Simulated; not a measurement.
# Ru2N4, r2SCAN: a self-consistent calculation at fixed positions

Program: an electronic-structure code (development build), plane waves with its own PAW datasets. The cell is a known structure type with other elements put in, at an estimated volume. It was generated, and needn't be a real material.

## Input

Lengths are in Å, energies in eV and positions fractional. Keys for the starting density, mixing and convergence are left out.

```yaml
crystal:
  lattice:
    - [4.56763323, 0.0, 0.0]
    - [0.0, 4.56763323, 0.0]
    - [0.0, 0.0, 3.15897768]
  atoms:
    - { symbol: Ru, position: [0.0, 0.0, 0.0] }
    - { symbol: Ru, position: [0.5, 0.5, 0.5] }
    - { symbol: "N", position: [0.3058, 0.3058, 0.0] }
    - { symbol: "N", position: [0.1942, 0.8058, 0.5] }
    - { symbol: "N", position: [0.6942, 0.6942, 0.0] }
    - { symbol: "N", position: [0.8058, 0.1942, 0.5] }
kpoints:
  mp_grid: { grid: [4, 4, 6], shift: [0.5, 0.5, 0.0] }
magnetization:
  spin_polarized: false
scf:
  occupations: { method: fermi_dirac }
  lower_state_search: "off"
hamiltonian:
  pseudopotentials: { kind: paw }
  xc: r2scan
basis:
  ecutwfc: 500
```

## Result

- Free energy: -13315.2701 eV per cell, -2219.2117 eV per atom (its zero depends on the PAW datasets)
- Energy extrapolated to zero smearing: -13315.1608 eV per cell
- Valence electrons: 52
- k-points at the start of the run: 12
- Spin: not polarised

Electrons near each atom are the smooth valence density's integral over a sphere (radii in Å: Ru 1.40, N 1.02). The spheres may overlap, only waves up to 11 Å⁻¹ are summed, and the values aren't ionic charges.

| Atom | Electrons |
|---|---|
| Ru 1 | 15.80 |
| Ru 2 | 15.80 |
| N 3 | 4.83 |
| N 4 | 4.83 |
| N 5 | 4.83 |
| N 6 | 4.83 |

Long-wave Fourier components of the smooth valence density, as its integral over the cell times exp(-iG·r), in electrons:

| h k l | d, Å | Re | Im |
|---|---|---|---|
| 1 1 0 | 3.230 | 21.8 | 0.00 |
| 1 -1 0 | 3.230 | 21.8 | 0.00 |
| 0 1 1 | 2.598 | 12.4 | 0.00 |
| 0 1 -1 | 2.598 | 12.4 | 0.00 |
| 1 0 1 | 2.598 | 12.4 | 0.00 |
| 1 0 -1 | 2.598 | 12.4 | 0.00 |
| 0 2 0 | 2.284 | 6.41 | 0.00 |
| 2 0 0 | 2.284 | 6.41 | 0.00 |
| 1 1 1 | 2.258 | -8.58 | 0.00 |
| 1 1 -1 | 2.258 | -8.58 | 0.00 |
| 1 -1 1 | 2.258 | 8.58 | 0.00 |
| 1 -1 -1 | 2.258 | 8.58 | 0.00 |
| 1 2 0 | 2.043 | 5.12 | 0.00 |
| 1 -2 0 | 2.043 | -5.12 | 0.00 |

This state isn't known to be the ground state.
